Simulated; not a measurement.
# YbO6Ba2Re, PBE +U: a self-consistent calculation at fixed positions

Program: an electronic-structure code (development build), plane waves with its own PAW datasets. The cell is a known structure type with other elements put in, at an estimated volume. It was generated, and needn't be a real material.

## Input

Lengths are in Å, energies in eV and positions fractional. Keys for the starting density, mixing and convergence are left out.

```yaml
crystal:
  lattice:
    - [0.0, 4.225999, 4.225999]
    - [4.225999, 0.0, 4.225999]
    - [4.225999, 4.225999, 0.0]
  atoms:
    - { symbol: Yb, position: [0.5, 0.5, 0.5], spin: 1.0 }
    - { symbol: O, position: [0.75, 0.25, 0.25] }
    - { symbol: O, position: [0.25, 0.75, 0.25] }
    - { symbol: O, position: [0.25, 0.75, 0.75] }
    - { symbol: O, position: [0.75, 0.25, 0.75] }
    - { symbol: O, position: [0.25, 0.25, 0.75] }
    - { symbol: O, position: [0.75, 0.75, 0.25] }
    - { symbol: Ba, position: [0.25, 0.25, 0.25] }
    - { symbol: Ba, position: [0.75, 0.75, 0.75] }
    - { symbol: Re, position: [0.0, 0.0, 0.0], spin: -2.0 }
kpoints:
  mp_grid: { grid: [4, 4, 4], shift: [0.0, 0.0, 0.0] }
magnetization:
  spin_polarized: true
scf:
  occupations: { method: gaussian, width: 0.0469 }
hamiltonian:
  pseudopotentials: { kind: paw }
  xc: pbe
  hubbard:
    sites: [{ species: Yb, l: f, u_eff: 4.14 }]
    projectors: all-electron-ortho-atomic
total_charge: -1
basis:
  ecutwfc: 420
```

## Result

- Free energy: -39963.2227 eV per cell, -3996.3223 eV per atom (its zero depends on the PAW datasets)
- Energy extrapolated to zero smearing: -39963.2226 eV per cell
- Valence electrons: 96
- k-points at the start of the run: 36 (the crystal's symmetry wasn't imposed)
- Spin: collinear
- Total spin moment of the cell: about -2.0 μB

Electrons near each atom are the smooth valence density's integral over a sphere (radii in Å: Yb 1.40, O 0.95, Ba 1.40, Re 1.40). The spheres may overlap, only waves up to 11 Å⁻¹ are summed, and the values aren't ionic charges. The spin moments are the program's own, from other spheres that don't overlap.

| Atom | Electrons | Spin moment, μB |
|---|---|---|
| Yb 1 | 22.69 | 0.88 |
| O 2 | 5.70 | -0.07 |
| O 3 | 5.70 | -0.07 |
| O 4 | 5.70 | -0.07 |
| O 5 | 5.70 | -0.07 |
| O 6 | 5.70 | -0.07 |
| O 7 | 5.70 | -0.07 |
| Ba 8 | 7.40 | -0.01 |
| Ba 9 | 7.40 | -0.01 |
| Re 10 | 13.67 | -1.46 |

Eigenvalues of the Hubbard occupation matrices (spin up; spin down):

- Yb 1 4f: 1.00 1.00 1.00 1.00 1.00 1.00 1.00; 0.13 1.00 1.00 1.00 1.00 1.00 1.00

Long-wave Fourier components of the smooth valence density, as its integral over the cell times exp(-iG·r), in electrons:

| h k l | d, Å | Re | Im |
|---|---|---|---|
| 0 0 1 | 4.880 | -8.70 | 0.00 |
| 0 1 0 | 4.880 | -8.70 | 0.00 |
| 1 0 0 | 4.880 | -8.70 | 0.00 |
| 1 1 1 | 4.880 | -8.69 | 0.00 |
| 0 1 1 | 4.226 | 29.5 | 0.00 |
| 1 0 1 | 4.226 | 29.5 | 0.00 |
| 1 1 0 | 4.226 | 29.5 | 0.00 |
| 0 1 -1 | 2.988 | 22.1 | 0.00 |
| 1 0 -1 | 2.988 | 22.1 | 0.00 |
| 1 1 2 | 2.988 | 22.1 | 0.00 |
| 1 2 1 | 2.988 | 22.1 | 0.00 |
| 1 -1 0 | 2.988 | 22.1 | 0.00 |
| 2 1 1 | 2.988 | 22.1 | 0.00 |
| 1 1 -1 | 2.548 | -7.94 | 0.00 |

This state isn't known to be the ground state.
